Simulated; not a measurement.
# O2Ba4Mn4Rb4, PBE +U: a self-consistent calculation at fixed positions

Program: an electronic-structure code (development build), plane waves with its own PAW datasets. The cell is a known structure type with other elements put in, then strained and with its atoms displaced. It was generated, and needn't be a real material.

## Input

Lengths are in Å, energies in eV and positions fractional. Keys for the starting density, mixing and convergence are left out.

```yaml
crystal:
  lattice:
    - [2.465719, 4.225735, -0.02536]
    - [-2.496134, 4.243295, 0.044965]
    - [-0.294259, 0.047363, 19.890837]
  atoms:
    - { symbol: O, position: [0.387957, 0.30834, 0.753344], spin: 0.0 }
    - { symbol: O, position: [0.681834, 0.659729, 0.247178], spin: 0.0 }
    - { symbol: Ba, position: [0.000169, 0.994487, 0.000928], spin: 0.0 }
    - { symbol: Ba, position: [0.022204, 0.998328, 0.494346], spin: 0.0 }
    - { symbol: Mn, position: [0.367225, 0.314945, 0.646803], spin: 4.5 }
    - { symbol: Mn, position: [0.65994, 0.659625, 0.133212], spin: 4.5 }
    - { symbol: Mn, position: [0.35559, 0.283105, 0.849408], spin: 4.5 }
    - { symbol: Mn, position: [0.665013, 0.662377, 0.349672], spin: 4.5 }
    - { symbol: Rb, position: [0.315505, 0.347783, 0.376533], spin: 0.0 }
    - { symbol: Rb, position: [0.667544, 0.654106, 0.890476], spin: 0.0 }
    - { symbol: Rb, position: [0.324559, 0.32635, 0.114982], spin: 0.0 }
    - { symbol: Rb, position: [0.641238, 0.666305, 0.61814], spin: 0.0 }
    - { symbol: Ba, position: [0.012992, 0.99235, 0.244437], spin: 0.0 }
    - { symbol: Ba, position: [0.003127, 0.002148, 0.746736], spin: 0.0 }
kpoints:
  mp_grid: { grid: [4, 4, 1], shift: [0.0, 0.5, 0.0] }
magnetization:
  spin_polarized: true
scf:
  occupations: { method: fermi_dirac }
  lower_state_search: full
hamiltonian:
  pseudopotentials: { kind: paw }
  xc: pbe
  hubbard:
    projectors: all-electron-ortho-atomic
    sites: [{ species: Mn, l: d, u_eff: 4.39 }]
basis:
  ecutwfc: 420
```

## Result

- Free energy: -53582.9717 eV per cell, -3827.3551 eV per atom (its zero depends on the PAW datasets)
- Energy extrapolated to zero smearing: -53582.8217 eV per cell
- Valence electrons: 148
- k-points at the start of the run: 8
- Spin: collinear
- Total spin moment of the cell: about 0.5 μB

Electrons near each atom are the smooth valence density's integral over a sphere (radii in Å: O 0.95, Ba 1.40, Mn 1.40, Rb 1.40). The spheres may overlap, only waves up to 11 Å⁻¹ are summed, and the values aren't ionic charges. The spin moments are the program's own, from other spheres that don't overlap.

| Atom | Electrons | Spin moment, μB |
|---|---|---|
| O 1 | 5.64 | 0.03 |
| O 2 | 5.57 | 0.00 |
| Ba 3 | 7.39 | -0.18 |
| Ba 4 | 7.36 | 0.16 |
| Mn 5 | 14.17 | -3.27 |
| Mn 6 | 14.10 | 3.43 |
| Mn 7 | 14.18 | 3.66 |
| Mn 8 | 14.22 | -3.20 |
| Rb 9 | 7.59 | -0.01 |
| Rb 10 | 7.59 | -0.01 |
| Rb 11 | 7.60 | 0.00 |
| Rb 12 | 7.59 | -0.01 |
| Ba 13 | 7.39 | 0.00 |
| Ba 14 | 7.41 | -0.01 |

Long-wave Fourier components of the smooth valence density, as its integral over the cell times exp(-iG·r), in electrons:

| h k l | d, Å | Re | Im |
|---|---|---|---|
| 0 0 1 | 19.884 | 1.96 | -0.03 |
| 0 0 2 | 9.942 | -22.5 | -1.34 |
| 0 0 3 | 6.628 | 2.75 | -3.28 |
| 0 0 4 | 4.971 | -33.5 | -3.96 |
| 0 1 0 | 4.293 | -15.1 | -2.49 |
| 1 0 0 | 4.267 | -24.1 | 1.42 |
| 1 1 0 | 4.234 | -17.3 | -2.82 |
| 0 1 1 | 4.220 | 32.5 | 5.27 |
| 1 0 -1 | 4.191 | -25.9 | 7.47 |
| 0 1 -1 | 4.173 | -30.7 | -4.70 |
| 1 0 1 | 4.153 | 26.0 | -3.76 |
| 1 1 1 | 4.145 | -31.9 | -1.19 |
| 1 1 -1 | 4.138 | 27.2 | -1.89 |
| 0 1 2 | 3.981 | 8.88 | 5.01 |

This state isn't known to be the ground state.
